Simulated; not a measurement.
# Gd2O2Cl2, r2SCAN +U: a self-consistent calculation at fixed positions

Program: an electronic-structure code (development build), plane waves with its own PAW datasets. The cell is a known structure type with other elements put in, then strained and with its atoms displaced. It was generated, and needn't be a real material.

## Input

Lengths are in Å, energies in eV and positions fractional. Keys for the starting density, mixing and convergence are left out.

```yaml
crystal:
  lattice:
    - [4.008738, 0.001354, -0.000247]
    - [0.001354, 4.006912, 0.000139]
    - [-0.000418, 0.000235, 6.80592]
  atoms:
    - { symbol: Gd, position: [0.012553, 0.527355, 0.167579], spin: 7.0 }
    - { symbol: Gd, position: [0.465058, 0.046859, 0.836755], spin: -7.0 }
    - { symbol: O, position: [0.062194, 0.035573, 0.015947] }
    - { symbol: O, position: [0.583582, 0.517543, 0.983505] }
    - { symbol: Cl, position: [0.065233, 0.538119, 0.618793] }
    - { symbol: Cl, position: [0.506827, 0.060301, 0.359212] }
kpoints:
  mp_grid: { grid: [5, 5, 3], shift: [0.0, 0.0, 0.0] }
magnetization:
  spin_polarized: true
scf:
  occupations: { method: fermi_dirac }
hamiltonian:
  pseudopotentials: { kind: paw }
  xc: r2scan
  hubbard:
    projectors: atomic
    sites: [{ species: Gd, l: f, u_eff: 2.42 }]
    double_counting: amf
basis:
  ecutwfc: 500
```

## Result

- Free energy: -22010.9260 eV per cell, -3668.4877 eV per atom (its zero depends on the PAW datasets)
- Energy extrapolated to zero smearing: -22010.9260 eV per cell
- Valence electrons: 62
- k-points at the start of the run: 38
- Spin: collinear
- Total spin moment of the cell: about 0.0 μB

Electrons near each atom are the smooth valence density's integral over a sphere (radii in Å: Gd 1.40, O 0.95, Cl 1.28). The spheres may overlap, only waves up to 11 Å⁻¹ are summed, and the values aren't ionic charges. The spin moments are the program's own, from other spheres that don't overlap.

| Atom | Electrons | Spin moment, μB |
|---|---|---|
| Gd 1 | 15.75 | 6.79 |
| Gd 2 | 15.87 | -6.72 |
| O 3 | 5.82 | 0.00 |
| O 4 | 5.78 | 0.00 |
| Cl 5 | 6.27 | 0.00 |
| Cl 6 | 6.27 | 0.00 |

Long-wave Fourier components of the smooth valence density, as its integral over the cell times exp(-iG·r), in electrons:

| h k l | d, Å | Re | Im |
|---|---|---|---|
| 0 0 1 | 6.806 | 18.9 | -0.77 |
| 1 0 0 | 4.009 | 0.14 | -4.86 |
| 0 1 0 | 4.007 | -0.67 | -2.75 |
| 1 0 -1 | 3.454 | -2.22 | 14.6 |
| 1 0 1 | 3.454 | 2.16 | -14.7 |
| 0 1 1 | 3.453 | 3.05 | 11.5 |
| 0 1 -1 | 3.453 | -1.97 | -13.6 |
| 0 0 2 | 3.403 | -1.93 | 0.27 |
| 1 1 0 | 2.835 | -17.8 | 1.32 |
| 1 -1 0 | 2.833 | -16.3 | -8.83 |
| 1 1 -1 | 2.617 | -0.33 | -5.74 |
| 1 1 1 | 2.617 | 2.00 | -5.01 |
| 1 -1 -1 | 2.616 | 0.75 | -6.17 |
| 1 -1 1 | 2.615 | 5.11 | -3.67 |

This state isn't known to be the ground state.
